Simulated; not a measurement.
# Si4Dy2, PBE +U: a self-consistent calculation at fixed positions

Program: an electronic-structure code (development build), plane waves with its own PAW datasets. The cell matches entry 1529989 of the Crystallography Open Database, at 0.973 times its volume per atom.

## Input

Lengths are in Å, energies in eV and positions fractional. Keys for the starting density, mixing and convergence are left out.

```yaml
crystal:
  lattice:
    - [1.89771342, 3.28693874, 0.0]
    - [-1.89771342, 3.28693874, 4.0728993]
    - [3.79542684, 0.0, 4.0728993]
  atoms:
    - { symbol: Si, position: [0.25, 0.4167, 0.0833], spin: 0.0 }
    - { symbol: Si, position: [0.75, 0.9167, 0.5833], spin: 0.0 }
    - { symbol: Si, position: [0.24995, 0.08335, 0.41665], spin: 0.0 }
    - { symbol: Si, position: [0.74995, 0.58335, 0.91665], spin: 0.0 }
    - { symbol: Dy, position: [0.0, 0.0, 0.0], spin: 5.0 }
    - { symbol: Dy, position: [0.5, 0.5, 0.5], spin: -5.0 }
kpoints:
  mp_grid: { grid: [5, 4, 4], shift: [0.5, 0.5, 0.5] }
magnetization:
  spin_polarized: true
scf:
  occupations: { method: fermi_dirac }
hamiltonian:
  pseudopotentials: { kind: paw }
  xc: pbe
  hubbard:
    projectors: all-electron-ortho-atomic
    sites: [{ species: Dy, l: f, u_eff: 7.29 }]
basis:
  ecutwfc: 420
```

## Result

- Free energy: -23754.7842 eV per cell, -3959.1307 eV per atom (its zero depends on the PAW datasets)
- Energy extrapolated to zero smearing: -23754.7312 eV per cell
- Valence electrons: 56
- k-points at the start of the run: 40
- Spin: collinear
- Total spin moment of the cell: about 0.0 μB

Electrons near each atom are the smooth valence density's integral over a sphere (radii in Å: Si 1.40, Dy 1.40). The spheres may overlap, only waves up to 11 Å⁻¹ are summed, and the values aren't ionic charges. The spin moments are the program's own, from other spheres that don't overlap.

| Atom | Electrons | Spin moment, μB |
|---|---|---|
| Si 1 | 4.05 | 0.00 |
| Si 2 | 4.05 | 0.00 |
| Si 3 | 4.05 | 0.00 |
| Si 4 | 4.05 | 0.00 |
| Dy 5 | 17.91 | 5.06 |
| Dy 6 | 17.91 | -5.06 |

Long-wave Fourier components of the smooth valence density, as the integral over the cell of the density times exp(-iG·r), in electrons:

| h k l | d, Å | Re | Im |
|---|---|---|---|
| 0 1 1 | 4.073 | 21.9 | 0.00 |
| 1 1 0 | 3.287 | 23.8 | 0.00 |
| 0 1 -1 | 3.287 | 23.8 | 0.00 |
| 1 0 1 | 3.287 | 23.8 | 0.00 |
| 1 0 -1 | 2.558 | 23.2 | 0.00 |
| 1 2 1 | 2.558 | 23.2 | 0.00 |
| 0 0 2 | 2.558 | 23.1 | 0.00 |
| 0 2 0 | 2.558 | 23.1 | 0.00 |
| 1 1 2 | 2.558 | 23.2 | 0.00 |
| 1 -1 0 | 2.558 | 23.2 | 0.00 |
| 0 2 2 | 2.036 | 17.5 | 0.00 |
| 1 2 -1 | 1.898 | 15.6 | 0.00 |
| 2 1 1 | 1.898 | 15.7 | 0.00 |
| 1 -1 2 | 1.898 | 15.6 | 0.00 |

This state isn't known to be the ground state. An open f shell has many self-consistent states, and a run often ends in a higher one.
